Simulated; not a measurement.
# Nb2B2O8, PBE: a self-consistent calculation at fixed positions

Program: an electronic-structure code (development build), plane waves with its own PAW datasets. The cell matches entry 9012847 of the Crystallography Open Database, at 1.013 times its volume per atom.

## Input

Lengths are in Å, energies in eV and positions fractional. Keys for the starting density, mixing and convergence are left out.

```yaml
crystal:
  lattice:
    - [-3.12089, 3.12089, 2.750196]
    - [3.12089, -3.12089, 2.750196]
    - [3.12089, 3.12089, -2.750196]
  atoms:
    - { symbol: Nb, position: [0.875, 0.125, 0.75] }
    - { symbol: Nb, position: [0.125, 0.875, 0.25] }
    - { symbol: B, position: [0.625, 0.375, 0.25] }
    - { symbol: B, position: [0.375, 0.625, 0.75] }
    - { symbol: O, position: [0.2706, 0.1994, 0.0712] }
    - { symbol: O, position: [0.1994, 0.6282, 0.9288] }
    - { symbol: O, position: [0.6282, 0.1994, 0.4288] }
    - { symbol: O, position: [0.1994, 0.2706, 0.5712] }
    - { symbol: O, position: [0.7294, 0.8006, 0.9288] }
    - { symbol: O, position: [0.8006, 0.7294, 0.4288] }
    - { symbol: O, position: [0.3718, 0.8006, 0.5712] }
    - { symbol: O, position: [0.8006, 0.3718, 0.0712] }
kpoints:
  mp_grid: { grid: [4, 4, 4], shift: [0.5, 0.5, 0.5] }
magnetization:
  spin_polarized: false
scf:
  occupations: { method: fermi_dirac }
  lower_state_search: "off"
hamiltonian:
  pseudopotentials: { kind: paw }
  xc: pbe
basis:
  ecutwfc: 420
```

## Result

- Free energy: -13966.6865 eV per cell, -1163.8905 eV per atom (its zero depends on the PAW datasets)
- Energy extrapolated to zero smearing: -13966.6865 eV per cell
- Valence electrons: 80
- k-points at the start of the run: 11
- Spin: not polarised

Electrons near each atom are the smooth valence density's integral over a sphere (radii in Å: Nb 1.40, B 1.15, O 0.95). The spheres may overlap, only waves up to 11 Å⁻¹ are summed, and the values aren't ionic charges.

| Atom | Electrons |
|---|---|
| Nb 1 | 11.80 |
| Nb 2 | 11.80 |
| B 3 | 4.97 |
| B 4 | 4.97 |
| O 5 | 5.89 |
| O 6 | 5.89 |
| O 7 | 5.89 |
| O 8 | 5.89 |
| O 9 | 5.89 |
| O 10 | 5.89 |
| O 11 | 5.89 |
| O 12 | 5.89 |

Long-wave Fourier components of the smooth valence density, as its integral over the cell times exp(-iG·r), in electrons:

| h k l | d, Å | Re | Im |
|---|---|---|---|
| 0 1 0 | 4.127 | 7.75 | 0.00 |
| 0 1 -1 | 4.127 | -7.75 | 0.00 |
| 1 0 0 | 4.127 | 7.75 | 0.00 |
| 1 0 -1 | 4.127 | 7.75 | 0.00 |
| 1 -1 1 | 3.121 | -22.9 | 0.00 |
| 1 -1 -1 | 3.121 | 22.9 | 0.00 |
| 0 1 1 | 2.489 | -3.15 | 0.00 |
| 0 1 -2 | 2.489 | 3.15 | 0.00 |
| 1 0 1 | 2.489 | 3.15 | 0.00 |
| 1 0 -2 | 2.489 | 3.15 | 0.00 |
| 1 -2 0 | 2.489 | 3.15 | 0.00 |
| 1 -2 1 | 2.489 | 3.15 | 0.00 |
| 2 -1 0 | 2.489 | 3.15 | 0.00 |
| 2 -1 -1 | 2.489 | -3.15 | 0.00 |

This state isn't known to be the ground state.
